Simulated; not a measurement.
# Ba2CaOsO6, PBEsol with spin-orbit coupling: a self-consistent calculation at fixed positions

Program: an electronic-structure code (development build), plane waves with its own PAW datasets. The cell is strained, with displaced atoms. It was generated, and needn't be a real material.

## Input

Lengths are in Å, energies in eV and positions fractional. Keys for the starting density, mixing and convergence are left out.

```yaml
crystal:
  lattice:
    - [-0.013272, 4.061426, 4.02689]
    - [4.021158, -0.026765, 4.040383]
    - [4.024601, 4.078363, -0.030209]
  atoms:
    - { symbol: Ba, position: [0.247235, 0.255572, 0.237182] }
    - { symbol: Ba, position: [0.731225, 0.745554, 0.77656] }
    - { symbol: Ca, position: [0.49355, 0.484969, 0.522346] }
    - { symbol: Os, position: [0.982757, 0.000899, 0.01743] }
    - { symbol: O, position: [0.737136, 0.236323, 0.240531] }
    - { symbol: O, position: [0.238949, 0.778022, 0.241315] }
    - { symbol: O, position: [0.267116, 0.758345, 0.757646] }
    - { symbol: O, position: [0.761536, 0.239925, 0.798481] }
    - { symbol: O, position: [0.228226, 0.208268, 0.757307] }
    - { symbol: O, position: [0.779993, 0.775914, 0.200091] }
kpoints:
  mp_grid: { grid: [4, 4, 4], shift: [0.0, 0.5, 0.5] }
magnetization:
  noncollinear: true
  spin_orbit: true
scf:
  occupations: { method: fermi_dirac }
hamiltonian:
  pseudopotentials: { kind: paw_fr }
  xc: pbesol
basis:
  ecutwfc: 420
```

## Result

- Free energy: -28180.3188 eV per cell, -2818.0319 eV per atom (its zero depends on the PAW datasets)
- Energy extrapolated to zero smearing: -28180.2317 eV per cell
- Valence electrons: 82
- k-points at the start of the run: 32
- Spin: spinor wavefunctions, with every site's spin moment under 0.01 μB

Electrons near each atom are the smooth valence density's integral over a sphere (radii in Å: Ba 1.40, Ca 1.40, Os 1.40, O 0.95). The spheres may overlap, only waves up to 11 Å⁻¹ are summed, and the values aren't ionic charges.

| Atom | Electrons |
|---|---|
| Ba 1 | 7.42 |
| Ba 2 | 7.43 |
| Ca 3 | 9.13 |
| Os 4 | 16.63 |
| O 5 | 5.77 |
| O 6 | 5.70 |
| O 7 | 5.70 |
| O 8 | 5.81 |
| O 9 | 5.77 |
| O 10 | 5.84 |

Long-wave Fourier components of the smooth valence density, as its integral over the cell times exp(-iG·r), in electrons:

| h k l | d, Å | Re | Im |
|---|---|---|---|
| 0 0 1 | 4.700 | 10.5 | -0.23 |
| 0 1 0 | 4.695 | 8.48 | -0.67 |
| 1 0 0 | 4.674 | 5.30 | 0.78 |
| 1 1 1 | 4.654 | 9.77 | 0.01 |
| 1 0 1 | 4.083 | 18.1 | 1.33 |
| 1 1 0 | 4.048 | 18.6 | 0.61 |
| 0 1 1 | 4.029 | 17.5 | -1.33 |
| 0 1 -1 | 2.890 | 12.4 | 2.64 |
| 1 -1 0 | 2.872 | 11.5 | 0.25 |
| 1 1 2 | 2.865 | 11.9 | 3.02 |
| 1 0 -1 | 2.862 | 11.5 | 6.05 |
| 2 1 1 | 2.860 | 11.9 | 2.05 |
| 1 2 1 | 2.850 | 12.3 | -3.46 |
| 1 -1 1 | 2.465 | 1.24 | 1.27 |

This state isn't known to be the ground state.
